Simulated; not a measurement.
# Si4Hf2, PBE: a self-consistent calculation at fixed positions

Program: an electronic-structure code (development build), plane waves with its own PAW datasets. The cell is strained, with displaced atoms. It was generated, and needn't be a real material.

## Input

Lengths are in Å, energies in eV and positions fractional. Keys for the starting density, mixing and convergence are left out.

```yaml
crystal:
  lattice:
    - [3.702094, 0.017211, 0.007165]
    - [1.816901, -7.414917, 0.07921]
    - [-0.007105, 0.037798, -3.800737]
  atoms:
    - { symbol: Si, position: [0.431425, 0.147339, 0.757086] }
    - { symbol: Si, position: [0.550414, 0.886325, 0.236643] }
    - { symbol: Hf, position: [0.108281, 0.767137, 0.735492] }
    - { symbol: Hf, position: [0.900412, 0.239211, 0.287467] }
    - { symbol: Si, position: [0.679804, 0.53386, 0.709363] }
    - { symbol: Si, position: [0.287303, 0.514145, 0.223299] }
kpoints:
  mp_grid: { grid: [5, 3, 5], shift: [0.5, 0.5, 0.0] }
magnetization:
  spin_polarized: false
scf:
  occupations: { method: fermi_dirac }
  lower_state_search: "off"
hamiltonian:
  pseudopotentials: { kind: paw }
  xc: pbe
basis:
  ecutwfc: 420
```

## Result

- Free energy: -33987.8377 eV per cell, -5664.6396 eV per atom (its zero depends on the PAW datasets)
- Energy extrapolated to zero smearing: -33987.8094 eV per cell
- Valence electrons: 68
- k-points at the start of the run: 38
- Spin: not polarised

Electrons near each atom are the smooth valence density's integral over a sphere (radii in Å: Si 1.40, Hf 1.40). The spheres may overlap, only waves up to 11 Å⁻¹ are summed, and the values aren't ionic charges.

| Atom | Electrons |
|---|---|
| Si 1 | 3.36 |
| Si 2 | 3.31 |
| Hf 3 | 24.25 |
| Hf 4 | 24.07 |
| Si 5 | 3.72 |
| Si 6 | 3.62 |

Long-wave Fourier components of the smooth valence density, as its integral over the cell times exp(-iG·r), in electrons:

| h k l | d, Å | Re | Im |
|---|---|---|---|
| 0 1 0 | 7.422 | 2.15 | 0.44 |
| 0 0 1 | 3.800 | -6.43 | 0.50 |
| 0 2 0 | 3.711 | -35.7 | 0.53 |
| 1 0 0 | 3.600 | 26.6 | -1.17 |
| 1 1 0 | 3.584 | 24.0 | -1.11 |
| 0 1 -1 | 3.411 | 34.7 | 2.09 |
| 0 1 1 | 3.355 | -34.8 | 3.23 |
| 1 -1 0 | 2.978 | -18.5 | 0.24 |
| 1 2 0 | 2.951 | -24.3 | 1.76 |
| 0 2 -1 | 2.682 | 8.85 | 0.83 |
| 0 2 1 | 2.629 | 1.19 | -0.27 |
| 1 1 -1 | 2.619 | 18.6 | 0.77 |
| 1 0 1 | 2.615 | 13.9 | -1.82 |
| 1 0 -1 | 2.612 | -22.1 | -1.21 |

This state isn't known to be the ground state.
